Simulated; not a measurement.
# Ag8Te4, PBE: a self-consistent calculation at fixed positions

Program: an electronic-structure code (development build), plane waves with its own PAW datasets. The cell is strained, with displaced atoms. It was generated, and needn't be a real material.

## Input

Lengths are in Å, energies in eV and positions fractional. Keys for the starting density, mixing and convergence are left out.

```yaml
crystal:
  lattice:
    - [3.215386, -0.119054, 7.460651]
    - [-0.05351, 4.422122, -0.049098]
    - [-8.424414, 0.097779, 0.010055]
  atoms:
    - { symbol: Ag, position: [0.400356, 0.097816, 0.362201] }
    - { symbol: Ag, position: [0.116054, 0.569841, 0.153037] }
    - { symbol: Ag, position: [0.611445, 0.96623, 0.60763] }
    - { symbol: Ag, position: [0.843639, 0.337381, 0.835428] }
    - { symbol: Ag, position: [0.042534, 0.979435, 0.669601] }
    - { symbol: Ag, position: [0.484106, 0.243893, 0.829968] }
    - { symbol: Ag, position: [0.03196, 0.193984, 0.314723] }
    - { symbol: Ag, position: [0.531405, 0.740454, 0.179423] }
    - { symbol: Te, position: [0.241483, 0.032176, 0.969783] }
    - { symbol: Te, position: [0.243682, 0.618809, 0.543648] }
    - { symbol: Te, position: [0.76959, 0.866751, 0.047025] }
    - { symbol: Te, position: [0.781444, 0.449288, 0.515689] }
kpoints:
  mp_grid: { grid: [3, 4, 3], shift: [0.5, 0.5, 0.5] }
magnetization:
  spin_polarized: false
scf:
  occupations: { method: fermi_dirac, width: 0.022 }
  lower_state_search: "off"
hamiltonian:
  pseudopotentials: { kind: paw }
  xc: pbe
basis:
  ecutwfc: 420
```

## Result

- Free energy: -88641.1115 eV per cell, -7386.7593 eV per atom (its zero depends on the PAW datasets)
- Energy extrapolated to zero smearing: -88641.1115 eV per cell
- Valence electrons: 216
- k-points at the start of the run: 18
- Spin: not polarised

Electrons near each atom are the smooth valence density's integral over a sphere (radii in Å: Ag 1.40, Te 1.40). The spheres may overlap, only waves up to 11 Å⁻¹ are summed, and the values aren't ionic charges.

| Atom | Electrons |
|---|---|
| Ag 1 | 18.30 |
| Ag 2 | 18.12 |
| Ag 3 | 18.38 |
| Ag 4 | 18.11 |
| Ag 5 | 18.18 |
| Ag 6 | 17.99 |
| Ag 7 | 18.16 |
| Ag 8 | 18.07 |
| Te 9 | 14.25 |
| Te 10 | 14.06 |
| Te 11 | 14.13 |
| Te 12 | 14.14 |

Long-wave Fourier components of the smooth valence density, as the integral over the cell of the density times exp(-iG·r), in electrons:

| h k l | d, Å | Re | Im |
|---|---|---|---|
| 0 0 1 | 7.740 | -5.78 | 0.92 |
| 1 0 0 | 7.463 | 0.56 | -2.89 |
| 1 0 -1 | 6.902 | 22.5 | 2.82 |
| 1 0 1 | 4.550 | -19.6 | 1.41 |
| 0 1 0 | 4.420 | 25.7 | -13.9 |
| 1 0 -2 | 4.173 | -11.7 | 12.3 |
| 2 0 -1 | 4.042 | 3.65 | 16.1 |
| 0 0 2 | 3.870 | -5.54 | -11.7 |
| 0 1 1 | 3.860 | 17.6 | 16.0 |
| 1 -1 0 | 3.841 | -18.0 | 2.53 |
| 0 1 -1 | 3.817 | -23.1 | -4.11 |
| 1 -1 -1 | 3.778 | -17.9 | 2.74 |
| 1 1 0 | 3.767 | -14.7 | -14.6 |
| 2 0 0 | 3.732 | 13.2 | -12.3 |

This state isn't known to be the ground state.
